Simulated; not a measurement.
# Si2YB3LiO6, r2SCAN: a self-consistent calculation at fixed positions

Program: an electronic-structure code (development build), plane waves with its own PAW datasets. The cell is a stack of two films. It was generated, and needn't be a real material.

## Input

Lengths are in Å, energies in eV and positions fractional. Keys for the starting density, mixing and convergence are left out.

```yaml
crystal:
  lattice:
    - [4.016482, 0.02909, 0.003126]
    - [1.720045, 3.647158, -0.002301]
    - [0.007714, -0.009896, 9.654933]
  atoms:
    - { symbol: Si, position: [0.225211, 0.569548, 0.25196] }
    - { symbol: Si, position: [0.560381, 0.916418, 0.089932] }
    - { symbol: "Y", position: [0.881791, 0.249015, 0.166288] }
    - { symbol: B, position: [0.585956, 0.084248, 0.451028] }
    - { symbol: B, position: [0.402806, 0.180906, 0.91182] }
    - { symbol: B, position: [0.733148, 0.527005, 0.566617] }
    - { symbol: Li, position: [0.011863, 0.910569, 0.74024] }
    - { symbol: O, position: [0.27171, 0.080513, 0.422219] }
    - { symbol: O, position: [0.585819, 0.400399, 0.479332] }
    - { symbol: O, position: [0.554045, 0.015416, 0.805016] }
    - { symbol: O, position: [0.904448, 0.380405, 0.667207] }
    - { symbol: O, position: [0.724621, 0.849065, 0.557251] }
    - { symbol: O, position: [0.056252, 0.183559, 0.91524] }
kpoints:
  mp_grid: { grid: [5, 5, 2], shift: [0.0, 0.5, 0.5] }
magnetization:
  spin_polarized: false
scf:
  occupations: { method: gaussian, width: 0.2802 }
  lower_state_search: "off"
hamiltonian:
  pseudopotentials: { kind: paw }
  xc: r2scan
basis:
  ecutwfc: 500
```

## Result

- Free energy: -9218.6914 eV per cell, -709.1301 eV per atom (its zero depends on the PAW datasets)
- Energy extrapolated to zero smearing: -9218.6211 eV per cell
- Valence electrons: 67
- k-points at the start of the run: 25
- Spin: not polarised

Electrons near each atom are the smooth valence density's integral over a sphere (radii in Å: Si 1.40, Y 1.40, B 1.15, Li 1.40, O 0.95). The spheres may overlap, only waves up to 11 Å⁻¹ are summed, and the values aren't ionic charges.

| Atom | Electrons |
|---|---|
| Si 1 | 3.39 |
| Si 2 | 3.73 |
| Y 3 | 9.61 |
| B 4 | 6.18 |
| B 5 | 5.13 |
| B 6 | 7.29 |
| Li 7 | 3.65 |
| O 8 | 5.85 |
| O 9 | 6.25 |
| O 10 | 5.92 |
| O 11 | 6.01 |
| O 12 | 6.19 |
| O 13 | 5.76 |

Long-wave Fourier components of the smooth valence density, as its integral over the cell times exp(-iG·r), in electrons:

| h k l | d, Å | Re | Im |
|---|---|---|---|
| 0 0 1 | 9.655 | -7.30 | 2.67 |
| 0 0 2 | 4.827 | 4.24 | -2.20 |
| 0 1 0 | 3.635 | 8.82 | -15.6 |
| 1 0 0 | 3.620 | 1.14 | 10.1 |
| 1 1 0 | 3.407 | -4.91 | -10.6 |
| 0 1 -1 | 3.404 | 6.37 | -7.93 |
| 0 1 1 | 3.399 | 2.13 | -0.64 |
| 1 0 1 | 3.392 | 2.80 | -4.54 |
| 1 0 -1 | 3.387 | 11.1 | -5.52 |
| 0 0 3 | 3.218 | -13.6 | -0.47 |
| 1 1 1 | 3.213 | 0.78 | -8.89 |
| 1 1 -1 | 3.212 | 2.38 | 5.65 |
| 0 1 -2 | 2.906 | -3.70 | -9.24 |
| 0 1 2 | 2.901 | 3.06 | 8.15 |

This state isn't known to be the ground state.
